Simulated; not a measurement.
# H8N4Na4B, a composed functional: a self-consistent calculation at fixed positions

Program: an electronic-structure code (development build), plane waves with its own PAW datasets. The cell is a crystal's, with a point defect. It was generated, and needn't be a real material.

## Input

Lengths are in Å, energies in eV and positions fractional. Keys for the starting density, mixing and convergence are left out.

```yaml
crystal:
  lattice:
    - [-4.671564, 0.070409, 4.120328]
    - [4.6832, -0.159408, 4.133246]
    - [-0.128441, 5.408341, 4.069066]
  atoms:
    - { symbol: H, position: [0.325148, 0.418065, 0.890178] }
    - { symbol: H, position: [0.296953, 0.220361, 0.117928] }
    - { symbol: H, position: [0.597722, 0.670268, 0.108823] }
    - { symbol: H, position: [0.789002, 0.700451, 0.88241] }
    - { symbol: H, position: [0.41977, 0.84091, 0.6135] }
    - { symbol: H, position: [0.451394, 0.040628, 0.385168] }
    - { symbol: H, position: [0.161032, 0.58, 0.389945] }
    - { symbol: H, position: [0.960578, 0.547867, 0.621494] }
    - { symbol: "N", position: [0.243683, 0.242116, 0.99878] }
    - { symbol: "N", position: [0.756253, 0.76591, 0.001204] }
    - { symbol: "N", position: [0.515539, 0.005978, 0.500391] }
    - { symbol: "N", position: [0.986706, 0.492301, 0.500244] }
    - { symbol: Na, position: [0.851563, 0.848364, 0.293709] }
    - { symbol: Na, position: [0.144328, 0.141524, 0.711761] }
    - { symbol: Na, position: [0.888943, 0.403081, 0.206068] }
    - { symbol: Na, position: [0.604805, 0.106896, 0.784514] }
    - { symbol: B, position: [0.322175, 0.886127, 0.333999] }
kpoints:
  mp_grid: { grid: [4, 4, 4], shift: [0.5, 0.5, 0.5] }
magnetization:
  spin_polarized: false
scf:
  occupations: { method: cold, width: 0.0952 }
  lower_state_search: "off"
hamiltonian:
  pseudopotentials: { kind: paw }
  xc:
    exchange: { pbe: { weight: 1.0, kappa: 0.577, mu: 0.2776 } }
    correlation: pbe
total_charge: 1
basis:
  ecutwfc: 420
```

## Result

- Free energy: -7790.6271 eV per cell, -458.2722 eV per atom (its zero depends on the PAW datasets)
- Energy extrapolated to zero smearing: -7790.6271 eV per cell
- Valence electrons: 66
- k-points at the start of the run: 32
- Spin: not polarised

Electrons near each atom are the smooth valence density's integral over a sphere (radii in Å: H 0.66, N 1.02, Na 1.40, B 1.15). The spheres may overlap, only waves up to 11 Å⁻¹ are summed, and the values aren't ionic charges.

| Atom | Electrons |
|---|---|
| H 1 | 1.03 |
| H 2 | 1.07 |
| H 3 | 1.25 |
| H 4 | 1.03 |
| H 5 | 1.11 |
| H 6 | 1.10 |
| H 7 | 1.11 |
| H 8 | 1.07 |
| N 9 | 5.25 |
| N 10 | 5.34 |
| N 11 | 5.26 |
| N 12 | 5.27 |
| Na 13 | 8.28 |
| Na 14 | 8.24 |
| Na 15 | 8.24 |
| Na 16 | 8.28 |
| B 17 | 2.10 |

Long-wave Fourier components of the smooth valence density, as its integral over the cell times exp(-iG·r), in electrons:

| h k l | d, Å | Re | Im |
|---|---|---|---|
| 0 1 0 | 5.499 | 10.3 | -6.84 |
| 0 0 1 | 5.447 | -1.03 | -1.70 |
| 1 0 1 | 5.414 | 8.01 | -7.26 |
| 1 0 0 | 5.337 | 7.70 | 7.71 |
| 0 1 1 | 5.274 | 9.61 | 7.10 |
| 1 -1 0 | 4.673 | -1.61 | -1.60 |
| 1 1 1 | 4.126 | -1.84 | 0.81 |
| 1 -1 1 | 3.636 | 12.3 | 1.47 |
| 1 -1 -1 | 3.464 | 13.8 | -0.69 |
| 1 1 0 | 3.323 | -24.8 | -1.21 |
| 1 1 2 | 3.256 | -23.3 | 1.07 |
| 0 1 -1 | 3.201 | -14.1 | -12.4 |
| 1 0 2 | 3.154 | -9.84 | -11.5 |
| 1 0 -1 | 3.108 | -10.9 | 11.4 |

This state isn't known to be the ground state.
